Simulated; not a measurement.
# NaHf3, a composed functional: a self-consistent calculation at fixed positions

Program: an electronic-structure code (development build), plane waves with its own PAW datasets. The cell is a known structure type with other elements put in, at an estimated volume. It was generated, and needn't be a real material.

## Input

Lengths are in Å, energies in eV and positions fractional. Keys for the starting density, mixing and convergence are left out.

```yaml
crystal:
  lattice:
    - [4.312985, 0.0, 0.0]
    - [0.0, 4.312985, 0.0]
    - [0.0, 0.0, 4.312985]
  atoms:
    - { symbol: Na, position: [0.0, 0.0, 0.0] }
    - { symbol: Hf, position: [0.0, 0.5, 0.5] }
    - { symbol: Hf, position: [0.5, 0.0, 0.5] }
    - { symbol: Hf, position: [0.5, 0.5, 0.0] }
kpoints:
  mp_grid: { grid: [4, 4, 4], shift: [0.0, 0.0, 0.0] }
magnetization:
  spin_polarized: false
scf:
  occupations: { method: fermi_dirac }
  lower_state_search: "off"
hamiltonian:
  pseudopotentials: { kind: paw }
  xc: { exchange: { b88: 0.76, rpbe: 0.24 }, correlation: pbe }
basis:
  ecutwfc: 420
```

## Result

- Free energy: -48739.7869 eV per cell, -12184.9467 eV per atom (its zero depends on the PAW datasets)
- Energy extrapolated to zero smearing: -48739.7126 eV per cell
- Valence electrons: 87
- k-points at the start of the run: 10
- Spin: not polarised

Electrons near each atom are the smooth valence density's integral over a sphere (radii in Å: Na 1.40, Hf 1.40). The spheres may overlap, only waves up to 11 Å⁻¹ are summed, and the values aren't ionic charges.

| Atom | Electrons |
|---|---|
| Na 1 | 8.76 |
| Hf 2 | 24.13 |
| Hf 3 | 24.13 |
| Hf 4 | 24.13 |

Long-wave Fourier components of the smooth valence density, as its integral over the cell times exp(-iG·r), in electrons:

| h k l | d, Å | Re | Im |
|---|---|---|---|
| 0 0 1 | 4.313 | -13.5 | 0.00 |
| 0 1 0 | 4.313 | -13.5 | 0.00 |
| 1 0 0 | 4.313 | -13.5 | 0.00 |
| 0 1 1 | 3.050 | -10.8 | 0.00 |
| 0 1 -1 | 3.050 | -10.8 | 0.00 |
| 1 0 1 | 3.050 | -10.8 | 0.00 |
| 1 0 -1 | 3.050 | -10.8 | 0.00 |
| 1 1 0 | 3.050 | -10.8 | 0.00 |
| 1 -1 0 | 3.050 | -10.8 | 0.00 |
| 1 1 1 | 2.490 | 51.4 | 0.00 |
| 1 1 -1 | 2.490 | 51.4 | 0.00 |
| 1 -1 1 | 2.490 | 51.4 | 0.00 |
| 1 -1 -1 | 2.490 | 51.4 | 0.00 |
| 0 0 2 | 2.156 | 45.2 | 0.00 |

This state isn't known to be the ground state.
